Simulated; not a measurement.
# Hg2I, a composed functional: a self-consistent calculation at fixed positions

Program: an electronic-structure code (development build), plane waves with its own PAW datasets. The cell is a known structure type with other elements put in, at an estimated volume. It was generated, and needn't be a real material.

## Input

Lengths are in Å, energies in eV and positions fractional. Keys for the starting density, mixing and convergence are left out.

```yaml
crystal:
  lattice:
    - [2.564382, 4.441639, 0.0]
    - [-2.564382, 4.441639, 0.0]
    - [0.0, 0.0, 3.698946]
  atoms:
    - { symbol: Hg, position: [0.3333, 0.3334, 0.5] }
    - { symbol: Hg, position: [0.6666, 0.6667, 0.5] }
    - { symbol: I, position: [0.0, 0.0, 0.0] }
kpoints:
  mp_grid: { grid: [3, 3, 3], shift: [0, 0, 0] }
magnetization:
  spin_polarized: false
scf:
  occupations: { method: fermi_dirac }
hamiltonian:
  pseudopotentials: { kind: paw }
  xc: { preset: r2scan0, exx: 0.352 }
basis:
  ecutwfc: 500
```

## Result

The hybrid ran on the mesh above. Its free energy and density were then corrected to a 4×4×5 mesh, by adding the change that an r2SCAN run showed between the two meshes.

- Free energy: -35175.6649 eV per cell, -11725.2216 eV per atom (its zero depends on the PAW datasets)
- Valence electrons: 57
- k-points at the start of the run: 8
- Spin: not polarised

Electrons near each atom are the smooth valence density's integral over a sphere (radii in Å: Hg 1.40, I 1.40). The spheres may overlap, only waves up to 11 Å⁻¹ are summed, and the values aren't ionic charges.

| Atom | Electrons |
|---|---|
| Hg 1 | 18.52 |
| Hg 2 | 18.52 |
| I 3 | 15.07 |

Long-wave Fourier components of the smooth valence density, as its integral over the cell times exp(-iG·r), in electrons:

| h k l | d, Å | Re | Im |
|---|---|---|---|
| 0 1 0 | 4.442 | -2.73 | 0.00 |
| 1 0 0 | 4.442 | -2.73 | 0.00 |
| 1 1 0 | 4.442 | -2.72 | 0.00 |
| 0 0 1 | 3.699 | -17.2 | 0.00 |
| 0 1 1 | 2.842 | 21.6 | 0.00 |
| 0 1 -1 | 2.842 | 21.6 | 0.00 |
| 1 0 1 | 2.842 | 21.6 | 0.00 |
| 1 0 -1 | 2.842 | 21.6 | 0.00 |
| 1 1 1 | 2.842 | 21.6 | 0.00 |
| 1 1 -1 | 2.842 | 21.6 | 0.00 |
| 1 -1 0 | 2.564 | 30.3 | 0.01 |
| 1 2 0 | 2.564 | 30.3 | -0.01 |
| 2 1 0 | 2.564 | 30.3 | 0.01 |
| 0 2 0 | 2.221 | -1.68 | 0.01 |

This state isn't known to be the ground state.
